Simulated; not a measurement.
# Te4Sb2Ag2, PBEsol with spin-orbit coupling: a self-consistent calculation at fixed positions

Program: an electronic-structure code (development build), plane waves with its own PAW datasets. The cell is strained, with displaced atoms. It was generated, and needn't be a real material.

## Input

Lengths are in Å, energies in eV and positions fractional. Keys for the starting density, mixing and convergence are left out.

```yaml
crystal:
  lattice:
    - [4.267682, 0.155451, -6.006925]
    - [0.002613, 4.311723, -0.108073]
    - [4.296251, -0.150226, 6.027126]
  atoms:
    - { symbol: Te, position: [0.01926, 0.955899, 0.015276] }
    - { symbol: Te, position: [0.501037, 0.023785, 0.499721] }
    - { symbol: Te, position: [0.964924, 0.508807, 0.499092] }
    - { symbol: Te, position: [0.507182, 0.490897, 0.98376] }
    - { symbol: Sb, position: [0.237549, 0.970226, 0.770228] }
    - { symbol: Sb, position: [0.739949, 0.942301, 0.249799] }
    - { symbol: Ag, position: [0.255513, 0.507971, 0.259488] }
    - { symbol: Ag, position: [0.776261, 0.532188, 0.771475] }
kpoints:
  mp_grid: { grid: [3, 4, 3], shift: [0.5, 0.0, 0.0] }
magnetization:
  noncollinear: true
  spin_orbit: true
scf:
  occupations: { method: gaussian, width: 0.1517 }
hamiltonian:
  pseudopotentials: { kind: paw_fr }
  xc: pbesol
basis:
  ecutwfc: 420
```

## Result

- Free energy: -55486.5151 eV per cell, -6935.8144 eV per atom (its zero depends on the PAW datasets)
- Energy extrapolated to zero smearing: -55486.4966 eV per cell
- Valence electrons: 132
- k-points at the start of the run: 19
- Spin: spinor wavefunctions, with every site's spin moment under 0.01 μB

Electrons near each atom are the smooth valence density's integral over a sphere (radii in Å: Te 1.40, Sb 1.40, Ag 1.40). The spheres may overlap, only waves up to 11 Å⁻¹ are summed, and the values aren't ionic charges.

| Atom | Electrons |
|---|---|
| Te 1 | 14.12 |
| Te 2 | 14.03 |
| Te 3 | 14.11 |
| Te 4 | 14.09 |
| Sb 5 | 13.00 |
| Sb 6 | 13.04 |
| Ag 7 | 17.94 |
| Ag 8 | 17.99 |

Long-wave Fourier components of the smooth valence density, as the integral over the cell of the density times exp(-iG·r), in electrons:

| h k l | d, Å | Re | Im |
|---|---|---|---|
| 0 0 1 | 6.991 | 2.83 | -0.27 |
| 1 0 0 | 6.960 | 2.02 | 1.90 |
| 1 0 -1 | 6.011 | 9.33 | -4.83 |
| 0 1 0 | 4.308 | -9.51 | 11.4 |
| 1 0 1 | 4.282 | -7.60 | 0.17 |
| 0 1 -1 | 3.714 | 0.03 | 5.29 |
| 1 1 0 | 3.713 | -5.33 | 2.10 |
| 1 0 -2 | 3.636 | -2.32 | 5.27 |
| 2 0 -1 | 3.623 | 1.75 | -8.62 |
| 0 1 1 | 3.622 | -0.11 | 2.65 |
| 1 -1 0 | 3.614 | 1.79 | -10.1 |
| 1 1 -1 | 3.588 | -3.89 | -2.65 |
| 0 0 2 | 3.495 | -4.79 | 8.11 |
| 2 0 0 | 3.480 | -5.72 | 3.56 |

This state isn't known to be the ground state.
